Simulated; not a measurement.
# SrScTe2, r2SCAN: a self-consistent calculation at fixed positions

Program: an electronic-structure code (development build), plane waves with its own PAW datasets. The cell is a known structure type with other elements put in, at an estimated volume, with no exact symmetry. It was generated, and needn't be a real material.

## Input

Lengths are in Å, energies in eV and positions fractional. Keys for the starting density, mixing and convergence are left out.

```yaml
crystal:
  lattice:
    - [4.34867504, 0.04658541, -0.06681493]
    - [-2.13399387, 3.71894531, 0.03403721]
    - [-2.27977001, 1.22541428, 7.72043142]
  atoms:
    - { symbol: Sr, position: [0.97585, 0.00394, 0.998395] }
    - { symbol: Sc, position: [0.481545, 0.513196, 0.516941] }
    - { symbol: Te, position: [0.225432, 0.676174, 0.705561] }
    - { symbol: Te, position: [0.704681, 0.187272, 0.286366] }
kpoints:
  mp_grid: { grid: [5, 5, 3], shift: [0.5, 0.0, 0.0] }
magnetization:
  spin_polarized: false
scf:
  occupations: { method: fermi_dirac, width: 0.023 }
  lower_state_search: "off"
hamiltonian:
  pseudopotentials: { kind: paw }
  xc: r2scan
basis:
  ecutwfc: 500
```

## Result

- Free energy: -19690.9127 eV per cell, -4922.7282 eV per atom (its zero depends on the PAW datasets)
- Energy extrapolated to zero smearing: -19690.9094 eV per cell
- Valence electrons: 53
- k-points at the start of the run: 38
- Spin: not polarised

Electrons near each atom are the smooth valence density's integral over a sphere (radii in Å: Sr 1.40, Sc 1.40, Te 1.40). The spheres may overlap, only waves up to 11 Å⁻¹ are summed, and the values aren't ionic charges.

| Atom | Electrons |
|---|---|
| Sr 1 | 8.02 |
| Sc 2 | 9.51 |
| Te 3 | 14.34 |
| Te 4 | 14.25 |

Long-wave Fourier components of the smooth valence density, as its integral over the cell times exp(-iG·r), in electrons:

| h k l | d, Å | Re | Im |
|---|---|---|---|
| 0 0 1 | 7.684 | -8.61 | 0.92 |
| 0 0 2 | 3.842 | -6.76 | -2.49 |
| 1 0 0 | 3.728 | -3.10 | -0.31 |
| 0 1 0 | 3.693 | -2.31 | 0.15 |
| 1 -1 -1 | 3.692 | 6.14 | -3.08 |
| 1 0 -1 | 3.632 | -7.86 | -1.63 |
| 0 1 1 | 3.560 | -6.09 | -10.6 |
| 1 -1 0 | 3.516 | -8.55 | 6.86 |
| 1 -1 -2 | 3.167 | 26.5 | -0.74 |
| 0 1 -1 | 3.137 | 28.9 | 7.45 |
| 1 0 1 | 3.131 | 29.9 | 5.49 |
| 1 0 -2 | 2.968 | 8.58 | 0.28 |
| 0 1 2 | 2.906 | 6.97 | 6.17 |
| 1 -1 1 | 2.860 | 0.92 | -0.30 |

This state isn't known to be the ground state.
